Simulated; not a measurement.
# Bi6, PBE: a self-consistent calculation at fixed positions

Program: an electronic-structure code (development build), plane waves with its own PAW datasets. The cell is a slab in vacuum. It was generated, and needn't be a real material.

## Input

Lengths are in Å, energies in eV and positions fractional. Keys for the starting density, mixing and convergence are left out.

```yaml
crystal:
  lattice:
    - [6.531888, 0.0, 0.0]
    - [0.020327, -6.710186, 0.0]
    - [0.0, 0.0, 42.947648]
  atoms:
    - { symbol: Bi, position: [0.036391, 0.806273, 0.062597] }
    - { symbol: Bi, position: [0.538546, 0.765818, 0.202472] }
    - { symbol: Bi, position: [0.066641, 0.815396, 0.346552] }
    - { symbol: Bi, position: [0.587913, 0.829747, 0.476653] }
    - { symbol: Bi, position: [0.115745, 0.838939, 0.611632] }
    - { symbol: Bi, position: [0.616793, 0.83606, 0.753685] }
kpoints:
  mp_grid: { grid: [3, 3, 1], shift: [0.5, 0.0, 0.0] }
magnetization:
  spin_polarized: false
scf:
  occupations: { method: fermi_dirac }
  lower_state_search: "off"
hamiltonian:
  pseudopotentials: { kind: paw }
  xc: pbe
basis:
  ecutwfc: 420
```

## Result

- Free energy: -74358.8965 eV per cell, -12393.1494 eV per atom (its zero depends on the PAW datasets)
- Energy extrapolated to zero smearing: -74357.7688 eV per cell
- Valence electrons: 90
- k-points at the start of the run: 5
- Spin: not polarised

Electrons near each atom are the smooth valence density's integral over a sphere (radii in Å: Bi 1.40). The spheres may overlap, only waves up to 11 Å⁻¹ are summed, and the values aren't ionic charges.

| Atom | Electrons |
|---|---|
| Bi 1 | 12.63 |
| Bi 2 | 12.63 |
| Bi 3 | 12.63 |
| Bi 4 | 12.63 |
| Bi 5 | 12.63 |
| Bi 6 | 12.63 |

Long-wave Fourier components of the smooth valence density, as its integral over the cell times exp(-iG·r), in electrons:

| h k l | d, Å | Re | Im |
|---|---|---|---|
| 0 0 1 | 42.948 | -16.2 | -9.89 |
| 0 0 2 | 21.474 | -5.09 | -14.5 |
| 0 0 3 | 14.316 | 1.50 | -16.1 |
| 0 0 4 | 10.737 | 6.95 | -8.36 |
| 0 0 5 | 8.589 | 11.0 | -0.53 |
| 0 0 6 | 7.158 | -5.88 | -4.89 |
| 0 1 0 | 6.710 | 30.4 | 69.7 |
| 0 1 1 | 6.630 | 0.52 | -8.03 |
| 0 1 -1 | 6.630 | -19.6 | -13.9 |
| 1 0 0 | 6.532 | 0.89 | 1.73 |
| 1 0 1 | 6.458 | -0.10 | -2.98 |
| 1 0 -1 | 6.458 | 8.91 | 5.45 |
| 0 1 2 | 6.405 | 12.2 | -8.13 |
| 0 1 -2 | 6.405 | -10.8 | -0.88 |

This state isn't known to be the ground state.
